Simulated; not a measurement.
# LiRu, r2SCAN0: a self-consistent calculation at fixed positions

Program: an electronic-structure code (development build), plane waves with its own PAW datasets. The cell is a known structure type with other elements put in, at an estimated volume. It was generated, and needn't be a real material.

## Input

Lengths are in Å, energies in eV and positions fractional. Keys for the starting density, mixing and convergence are left out.

```yaml
crystal:
  lattice:
    - [2.851692, 0.0, 0.0]
    - [0.0, 2.851692, 0.0]
    - [0.0, 0.0, 3.212906]
  atoms:
    - { symbol: Li, position: [0.0, 0.0, 0.0] }
    - { symbol: Ru, position: [0.5, 0.5, 0.5] }
kpoints:
  mp_grid: { grid: [4, 4, 4], shift: [0, 0, 0] }
magnetization:
  spin_polarized: false
scf:
  occupations: { method: fermi_dirac }
hamiltonian:
  pseudopotentials: { kind: paw }
  xc: r2scan0
basis:
  ecutwfc: 500
```

## Result

The hybrid ran on the mesh above. Its free energy and density were then corrected to a 6×6×6 mesh, by adding the change that an r2SCAN run showed between the two meshes.

- Free energy: -6092.4411 eV per cell, -3046.2206 eV per atom (its zero depends on the PAW datasets)
- Valence electrons: 19
- k-points at the start of the run: 18
- Spin: not polarised

Electrons near each atom are the smooth valence density's integral over a sphere (radii in Å: Li 1.40, Ru 1.40). The spheres may overlap, only waves up to 11 Å⁻¹ are summed, and the values aren't ionic charges.

| Atom | Electrons |
|---|---|
| Li 1 | 3.44 |
| Ru 2 | 14.98 |

Long-wave Fourier components of the smooth valence density, as its integral over the cell times exp(-iG·r), in electrons:

| h k l | d, Å | Re | Im |
|---|---|---|---|
| 0 0 1 | 3.213 | -8.22 | 0.00 |
| 0 1 0 | 2.852 | -7.33 | 0.00 |
| 1 0 0 | 2.852 | -7.33 | 0.00 |
| 0 1 1 | 2.133 | 7.92 | 0.00 |
| 0 1 -1 | 2.133 | 7.92 | 0.00 |
| 1 0 1 | 2.133 | 7.92 | 0.00 |
| 1 0 -1 | 2.133 | 7.92 | 0.00 |
| 1 1 0 | 2.017 | 7.34 | 0.00 |
| 1 -1 0 | 2.017 | 7.34 | 0.00 |
| 1 1 1 | 1.708 | -2.93 | 0.00 |
| 1 1 -1 | 1.708 | -2.93 | 0.00 |
| 1 -1 1 | 1.708 | -2.93 | 0.00 |
| 1 -1 -1 | 1.708 | -2.93 | 0.00 |
| 0 0 2 | 1.607 | 4.96 | 0.00 |

This state isn't known to be the ground state.
